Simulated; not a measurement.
# O8Ni2Ir4, r2SCAN: a self-consistent calculation at fixed positions

Program: an electronic-structure code (development build), plane waves with its own PAW datasets. The cell is a known structure type with other elements put in, then strained and with its atoms displaced. It was generated, and needn't be a real material.

## Input

Lengths are in Å, energies in eV and positions fractional. Keys for the starting density, mixing and convergence are left out.

```yaml
crystal:
  lattice:
    - [-0.004236, 4.309408, 4.277817]
    - [4.207162, 0.036816, 4.236765]
    - [4.210685, 4.271879, 0.033292]
  atoms:
    - { symbol: O, position: [0.392902, 0.36896, 0.37853] }
    - { symbol: O, position: [0.43777, 0.861564, 0.879623] }
    - { symbol: O, position: [0.310552, 0.43008, 0.86138] }
    - { symbol: O, position: [0.862425, 0.410872, 0.82609] }
    - { symbol: O, position: [0.825487, 0.362252, 0.400392] }
    - { symbol: O, position: [0.882532, 0.839854, 0.865293] }
    - { symbol: O, position: [0.35168, 0.823744, 0.448587] }
    - { symbol: O, position: [0.850921, 0.895004, 0.437595] }
    - { symbol: Ni, position: [0.991605, 0.970208, 0.007732] }
    - { symbol: Ni, position: [0.265419, 0.251744, 0.265143] }
    - { symbol: Ir, position: [0.643596, 0.611235, 0.589397] }
    - { symbol: Ir, position: [0.093277, 0.636556, 0.607315] }
    - { symbol: Ir, position: [0.635076, 0.611613, 0.14212] }
    - { symbol: Ir, position: [0.620309, 0.129784, 0.632771] }
kpoints:
  mp_grid: { grid: [4, 4, 4], shift: [0.0, 0.5, 0.5] }
magnetization:
  spin_polarized: false
scf:
  occupations: { method: fermi_dirac }
  lower_state_search: "off"
hamiltonian:
  pseudopotentials: { kind: paw }
  xc: r2scan
basis:
  ecutwfc: 500
```

## Result

- Free energy: -64015.4634 eV per cell, -4572.5331 eV per atom (its zero depends on the PAW datasets)
- Energy extrapolated to zero smearing: -64015.2424 eV per cell
- Valence electrons: 152
- k-points at the start of the run: 32
- Spin: not polarised

Electrons near each atom are the smooth valence density's integral over a sphere (radii in Å: O 0.95, Ni 1.38, Ir 1.40). The spheres may overlap, only waves up to 11 Å⁻¹ are summed, and the values aren't ionic charges.

| Atom | Electrons |
|---|---|
| O 1 | 5.81 |
| O 2 | 5.79 |
| O 3 | 5.68 |
| O 4 | 5.79 |
| O 5 | 6.00 |
| O 6 | 5.81 |
| O 7 | 5.83 |
| O 8 | 6.00 |
| Ni 9 | 17.47 |
| Ni 10 | 17.87 |
| Ir 11 | 16.63 |
| Ir 12 | 17.10 |
| Ir 13 | 16.49 |
| Ir 14 | 17.00 |

Long-wave Fourier components of the smooth valence density, as its integral over the cell times exp(-iG·r), in electrons:

| h k l | d, Å | Re | Im |
|---|---|---|---|
| 1 0 0 | 4.929 | -2.92 | 9.65 |
| 1 1 1 | 4.922 | -6.04 | -3.86 |
| 0 0 1 | 4.872 | -12.9 | 4.45 |
| 0 1 0 | 4.866 | -8.33 | 8.39 |
| 1 0 1 | 4.272 | -0.16 | 2.87 |
| 1 1 0 | 4.240 | -1.05 | 6.34 |
| 0 1 1 | 4.211 | 0.05 | 5.07 |
| 2 1 1 | 3.036 | 28.1 | -3.54 |
| 1 -1 0 | 2.999 | 26.3 | -6.83 |
| 1 1 2 | 2.999 | 27.1 | -1.68 |
| 1 0 -1 | 2.991 | 27.0 | -5.97 |
| 1 2 1 | 2.985 | 25.9 | -3.78 |
| 0 1 -1 | 2.983 | 28.7 | 1.42 |
| 2 0 1 | 2.584 | 23.6 | 25.2 |

This state isn't known to be the ground state.
